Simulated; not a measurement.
# TlC, PBE: a self-consistent calculation at fixed positions

Program: an electronic-structure code (development build), plane waves with its own PAW datasets. The cell matches entry 4031661 of the Crystallography Open Database, at 0.989 times its volume per atom.

## Input

Lengths are in Å, energies in eV and positions fractional. Keys for the starting density, mixing and convergence are left out.

```yaml
crystal:
  lattice:
    - [3.978603, 0.0, 0.0]
    - [0.0, 3.978603, 0.0]
    - [0.0, 0.0, 3.978603]
  atoms:
    - { symbol: Tl, position: [0.0, 0.0, 0.0] }
    - { symbol: C, position: [0.5, 0.5, 0.5] }
kpoints:
  mp_grid: { grid: [5, 5, 5], shift: [0.0, 0.0, 0.0] }
magnetization:
  spin_polarized: false
scf:
  occupations: { method: fermi_dirac }
  lower_state_search: "off"
hamiltonian:
  pseudopotentials: { kind: paw }
  xc: pbe
basis:
  ecutwfc: 420
```

## Result

- Free energy: -11688.6471 eV per cell, -5844.3236 eV per atom (its zero depends on the PAW datasets)
- Energy extrapolated to zero smearing: -11688.6053 eV per cell
- Valence electrons: 17
- k-points at the start of the run: 10
- Spin: not polarised

Electrons near each atom are the smooth valence density's integral over a sphere (radii in Å: Tl 1.40, C 1.06). The spheres may overlap, only waves up to 11 Å⁻¹ are summed, and the values aren't ionic charges.

| Atom | Electrons |
|---|---|
| Tl 1 | 11.06 |
| C 2 | 2.93 |

Long-wave Fourier components of the smooth valence density, as its integral over the cell times exp(-iG·r), in electrons:

| h k l | d, Å | Re | Im |
|---|---|---|---|
| 0 0 1 | 3.979 | 5.92 | 0.00 |
| 0 1 0 | 3.979 | 5.92 | 0.00 |
| 1 0 0 | 3.979 | 5.92 | 0.00 |
| 0 1 1 | 2.813 | 8.37 | 0.00 |
| 0 1 -1 | 2.813 | 8.37 | 0.00 |
| 1 0 1 | 2.813 | 8.37 | 0.00 |
| 1 0 -1 | 2.813 | 8.37 | 0.00 |
| 1 1 0 | 2.813 | 8.37 | 0.00 |
| 1 -1 0 | 2.813 | 8.37 | 0.00 |
| 1 1 1 | 2.297 | 3.56 | 0.00 |
| 1 1 -1 | 2.297 | 3.56 | 0.00 |
| 1 -1 1 | 2.297 | 3.56 | 0.00 |
| 1 -1 -1 | 2.297 | 3.56 | 0.00 |
| 0 0 2 | 1.989 | 4.82 | 0.00 |

This state isn't known to be the ground state.
